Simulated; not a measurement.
# TaF3, a composed functional with spin-orbit coupling: a self-consistent calculation at fixed positions

Program: an electronic-structure code (development build), plane waves with its own PAW datasets. The cell is strained, with displaced atoms. It was generated, and needn't be a real material.

## Input

Lengths are in Å, energies in eV and positions fractional. Keys for the starting density, mixing and convergence are left out.

```yaml
crystal:
  lattice:
    - [4.036878, -0.236937, 0.074442]
    - [-0.236937, 3.926429, 0.012938]
    - [0.074442, 0.012938, 3.931782]
  atoms:
    - { symbol: Ta, position: [0.001118, 0.972601, 0.021083] }
    - { symbol: F, position: [0.512878, 0.99908, 0.990649] }
    - { symbol: F, position: [0.005837, 0.480975, 0.994149] }
    - { symbol: F, position: [0.028932, 0.016238, 0.497007] }
kpoints:
  mp_grid: { grid: [3, 3, 3], shift: [0, 0, 0] }
magnetization:
  noncollinear: true
  spin_orbit: true
scf:
  occupations: { method: fermi_dirac }
hamiltonian:
  pseudopotentials: { kind: paw_fr }
  xc:
    exchange: hjs_pbesol
    correlation: pbesol
    exx: { coeff: 0.297, omega: 0.224 }
basis:
  ecutwfc: 420
```

## Result

The hybrid ran on the mesh above. Its free energy and density were then corrected to a 5×5×5 mesh, by adding the change that a PBEsol run showed between the two meshes.

- Free energy: -12257.0346 eV per cell, -3064.2586 eV per atom (its zero depends on the PAW datasets)
- Valence electrons: 34
- k-points at the start of the run: 14
- Spin: spinor wavefunctions, with every site's spin moment under 0.01 μB

Electrons near each atom are the smooth valence density's integral over a sphere (radii in Å: Ta 1.40, F 0.96). The spheres may overlap, only waves up to 11 Å⁻¹ are summed, and the values aren't ionic charges.

| Atom | Electrons |
|---|---|
| Ta 1 | 11.93 |
| F 2 | 6.83 |
| F 3 | 6.86 |
| F 4 | 6.86 |

Long-wave Fourier components of the smooth valence density, as its integral over the cell times exp(-iG·r), in electrons:

| h k l | d, Å | Re | Im |
|---|---|---|---|
| 1 0 0 | 4.013 | 14.4 | -0.88 |
| 0 0 1 | 3.930 | 14.4 | -0.64 |
| 0 1 0 | 3.906 | 14.3 | 0.11 |
| 1 -1 0 | 2.982 | 1.12 | -0.29 |
| 1 0 1 | 2.863 | 0.95 | 0.11 |
| 0 1 1 | 2.784 | 0.90 | 0.20 |
| 0 1 -1 | 2.756 | 0.47 | 1.73 |
| 1 0 -1 | 2.756 | 0.73 | 2.15 |
| 1 1 0 | 2.646 | 0.18 | -0.54 |
| 1 -1 1 | 2.399 | -9.41 | -0.58 |
| 1 -1 -1 | 2.352 | -9.01 | 1.83 |
| 1 1 1 | 2.228 | -8.81 | 0.85 |
| 1 1 -1 | 2.163 | -8.87 | 2.87 |
| 2 0 0 | 2.006 | 15.2 | -2.42 |

A later search on this cell and these settings reached a lower state, so the state above isn't the ground state.
